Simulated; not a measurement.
# Se4I4As4, PBE: a self-consistent calculation at fixed positions

Program: an electronic-structure code (development build), plane waves with its own PAW datasets. The cell is strained, with displaced atoms. It was generated, and needn't be a real material.

## Input

Lengths are in Å, energies in eV and positions fractional. Keys for the starting density, mixing and convergence are left out.

```yaml
crystal:
  lattice:
    - [9.11619, -0.055671, 0.187304]
    - [-0.026384, 4.211858, 0.000306]
    - [-0.473763, 0.004868, 9.500376]
  atoms:
    - { symbol: Se, position: [0.083397, 0.070503, 0.14924] }
    - { symbol: Se, position: [0.415226, 0.47212, 0.308063] }
    - { symbol: Se, position: [0.893919, 0.987085, 0.835313] }
    - { symbol: Se, position: [0.581626, 0.492689, 0.689171] }
    - { symbol: I, position: [0.29514, 0.437826, 0.920243] }
    - { symbol: I, position: [0.231901, 0.984252, 0.585992] }
    - { symbol: I, position: [0.703281, 0.549942, 0.080153] }
    - { symbol: I, position: [0.786807, 0.944618, 0.416935] }
    - { symbol: As, position: [0.347318, 0.180639, 0.147824] }
    - { symbol: As, position: [0.134982, 0.602717, 0.363492] }
    - { symbol: As, position: [0.643692, 0.858487, 0.875726] }
    - { symbol: As, position: [0.880881, 0.416025, 0.655779] }
kpoints:
  mp_grid: { grid: [2, 4, 2], shift: [0.0, 0.0, 0.0] }
magnetization:
  spin_polarized: false
scf:
  occupations: { method: fermi_dirac }
  lower_state_search: "off"
hamiltonian:
  pseudopotentials: { kind: paw }
  xc: pbe
basis:
  ecutwfc: 420
```

## Result

- Free energy: -71350.9383 eV per cell, -5945.9115 eV per atom (its zero depends on the PAW datasets)
- Energy extrapolated to zero smearing: -71350.9258 eV per cell
- Valence electrons: 192
- k-points at the start of the run: 12
- Spin: not polarised

Electrons near each atom are the smooth valence density's integral over a sphere (radii in Å: Se 1.40, I 1.40, As 1.40). The spheres may overlap, only waves up to 11 Å⁻¹ are summed, and the values aren't ionic charges.

| Atom | Electrons |
|---|---|
| Se 1 | 14.83 |
| Se 2 | 15.28 |
| Se 3 | 14.98 |
| Se 4 | 14.86 |
| I 5 | 15.14 |
| I 6 | 15.02 |
| I 7 | 15.17 |
| I 8 | 15.00 |
| As 9 | 14.51 |
| As 10 | 13.55 |
| As 11 | 14.14 |
| As 12 | 13.60 |

Long-wave Fourier components of the smooth valence density, as its integral over the cell times exp(-iG·r), in electrons:

| h k l | d, Å | Re | Im |
|---|---|---|---|
| 0 0 1 | 9.508 | 7.50 | 0.59 |
| 1 0 0 | 9.114 | -2.06 | -0.31 |
| 1 0 -1 | 6.678 | 18.6 | 2.06 |
| 1 0 1 | 6.485 | -41.2 | 3.21 |
| 0 0 2 | 4.754 | -12.3 | -0.36 |
| 2 0 0 | 4.557 | -31.4 | 4.03 |
| 1 0 -2 | 4.267 | 12.1 | 0.82 |
| 0 1 0 | 4.212 | -7.25 | -2.99 |
| 1 0 2 | 4.165 | -4.17 | -1.38 |
| 2 0 -1 | 4.157 | 1.38 | -3.32 |
| 2 0 1 | 4.063 | -4.14 | -2.95 |
| 0 1 1 | 3.852 | -4.55 | -6.12 |
| 0 1 -1 | 3.850 | 7.02 | -10.3 |
| 1 -1 0 | 3.841 | 51.9 | 2.15 |

This state isn't known to be the ground state.
